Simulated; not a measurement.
# CuI, a composed functional: a self-consistent calculation at fixed positions

Program: an electronic-structure code (development build), plane waves with its own PAW datasets. The cell is a known structure type with other elements put in, then strained and with its atoms displaced. It was generated, and needn't be a real material.

## Input

Lengths are in Å, energies in eV and positions fractional. Keys for the starting density, mixing and convergence are left out.

```yaml
crystal:
  lattice:
    - [0.03445, 2.803093, 3.036767]
    - [3.146411, -0.044597, 3.115814]
    - [3.152566, 2.888296, -0.050753]
  atoms:
    - { symbol: Cu, position: [0.991032, 0.989015, 0.018063], spin: 1.0 }
    - { symbol: I, position: [0.221094, 0.280281, 0.228791] }
kpoints:
  mp_grid: { grid: [3, 3, 3], shift: [0, 0, 0] }
magnetization:
  spin_polarized: true
scf:
  occupations: { method: gaussian, width: 0.0542 }
hamiltonian:
  pseudopotentials: { kind: paw }
  xc:
    exchange: pbe
    correlation: pbe
    exx: [{ coeff: 0.361, omega: 0.917 }, { coeff: 0.068 }]
basis:
  ecutwfc: 420
```

## Result

The hybrid ran on the mesh above. Its free energy and density were then corrected to a 5×5×5 mesh, by adding the change that a PBE run showed between the two meshes.

- Free energy: -14143.1732 eV per cell, -7071.5866 eV per atom (its zero depends on the PAW datasets)
- Valence electrons: 36
- k-points at the start of the run: 14
- Spin: collinear, with every site's spin moment under 0.01 μB

Electrons near each atom are the smooth valence density's integral over a sphere (radii in Å: Cu 1.40, I 1.40). The spheres may overlap, only waves up to 11 Å⁻¹ are summed, and the values aren't ionic charges.

| Atom | Electrons |
|---|---|
| Cu 1 | 18.47 |
| I 2 | 15.19 |

Long-wave Fourier components of the smooth valence density, as its integral over the cell times exp(-iG·r), in electrons:

| h k l | d, Å | Re | Im |
|---|---|---|---|
| 0 0 1 | 3.553 | 17.1 | -13.2 |
| 0 1 0 | 3.540 | 13.4 | -10.2 |
| 1 1 1 | 3.468 | 14.1 | 11.4 |
| 1 0 0 | 3.417 | 17.4 | -10.1 |
| 0 1 1 | 3.132 | 4.44 | -0.08 |
| 1 1 0 | 3.099 | 4.35 | 1.96 |
| 1 0 1 | 2.866 | 5.12 | -3.83 |
| 1 2 1 | 2.214 | 19.7 | 0.52 |
| 1 0 -1 | 2.193 | 19.4 | 2.45 |
| 0 1 -1 | 2.151 | 18.7 | -0.02 |
| 1 1 2 | 2.129 | 18.8 | 0.54 |
| 1 -1 0 | 2.100 | 18.4 | 2.34 |
| 2 1 1 | 2.060 | 18.2 | 2.82 |
| 1 2 0 | 1.883 | 11.9 | 7.96 |

This state isn't known to be the ground state.
